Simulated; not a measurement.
# Ge2Au2La2, r2SCAN: a self-consistent calculation at fixed positions

Program: an electronic-structure code (development build), plane waves with its own PAW datasets. The cell is a known structure type with other elements put in, then strained and with its atoms displaced. It was generated, and needn't be a real material.

## Input

Lengths are in Å, energies in eV and positions fractional. Keys for the starting density, mixing and convergence are left out.

```yaml
crystal:
  lattice:
    - [4.467796, -0.13389, -0.029634]
    - [-2.349851, 3.736337, 0.115056]
    - [-0.05494, 0.214586, 7.80949]
  atoms:
    - { symbol: Ge, position: [0.287382, 0.644487, 0.769933] }
    - { symbol: Ge, position: [0.624981, 0.35417, 0.243377] }
    - { symbol: Au, position: [0.267192, 0.678492, 0.264741] }
    - { symbol: Au, position: [0.62006, 0.33503, 0.74119] }
    - { symbol: La, position: [0.946231, 0.964343, 0.998635] }
    - { symbol: La, position: [0.014241, 0.001713, 0.523068] }
kpoints:
  mp_grid: { grid: [5, 5, 3], shift: [0.5, 0.5, 0.5] }
magnetization:
  spin_polarized: false
scf:
  occupations: { method: gaussian, width: 0.0225 }
  lower_state_search: "off"
hamiltonian:
  pseudopotentials: { kind: paw }
  xc: r2scan
basis:
  ecutwfc: 500
```

## Result

- Free energy: -47466.5132 eV per cell, -7911.0855 eV per atom (its zero depends on the PAW datasets)
- Energy extrapolated to zero smearing: -47466.5127 eV per cell
- Valence electrons: 88
- k-points at the start of the run: 38
- Spin: not polarised

Electrons near each atom are the smooth valence density's integral over a sphere (radii in Å: Ge 1.40, Au 1.40, La 1.40). The spheres may overlap, only waves up to 11 Å⁻¹ are summed, and the values aren't ionic charges.

| Atom | Electrons |
|---|---|
| Ge 1 | 13.38 |
| Ge 2 | 13.35 |
| Au 3 | 18.14 |
| Au 4 | 18.23 |
| La 5 | 8.29 |
| La 6 | 8.31 |

Long-wave Fourier components of the smooth valence density, as the integral over the cell of the density times exp(-iG·r), in electrons:

| h k l | d, Å | Re | Im |
|---|---|---|---|
| 0 0 1 | 7.800 | -0.30 | 1.34 |
| 1 -1 0 | 3.917 | -12.0 | -8.50 |
| 0 0 2 | 3.900 | -38.3 | 1.29 |
| 1 0 0 | 3.710 | -11.2 | -5.88 |
| 0 1 0 | 3.660 | -15.6 | 1.66 |
| 1 -1 -1 | 3.556 | -0.88 | -2.29 |
| 1 -1 1 | 3.447 | 1.48 | 5.46 |
| 0 1 1 | 3.385 | 5.98 | 1.09 |
| 1 0 1 | 3.374 | -4.30 | -0.56 |
| 1 0 -1 | 3.327 | 3.88 | 4.00 |
| 0 1 -1 | 3.247 | -6.26 | 1.56 |
| 1 -1 -2 | 2.819 | 30.4 | 11.1 |
| 0 1 2 | 2.744 | 22.3 | -1.47 |
| 1 0 2 | 2.713 | 29.0 | 5.93 |

This state isn't known to be the ground state.
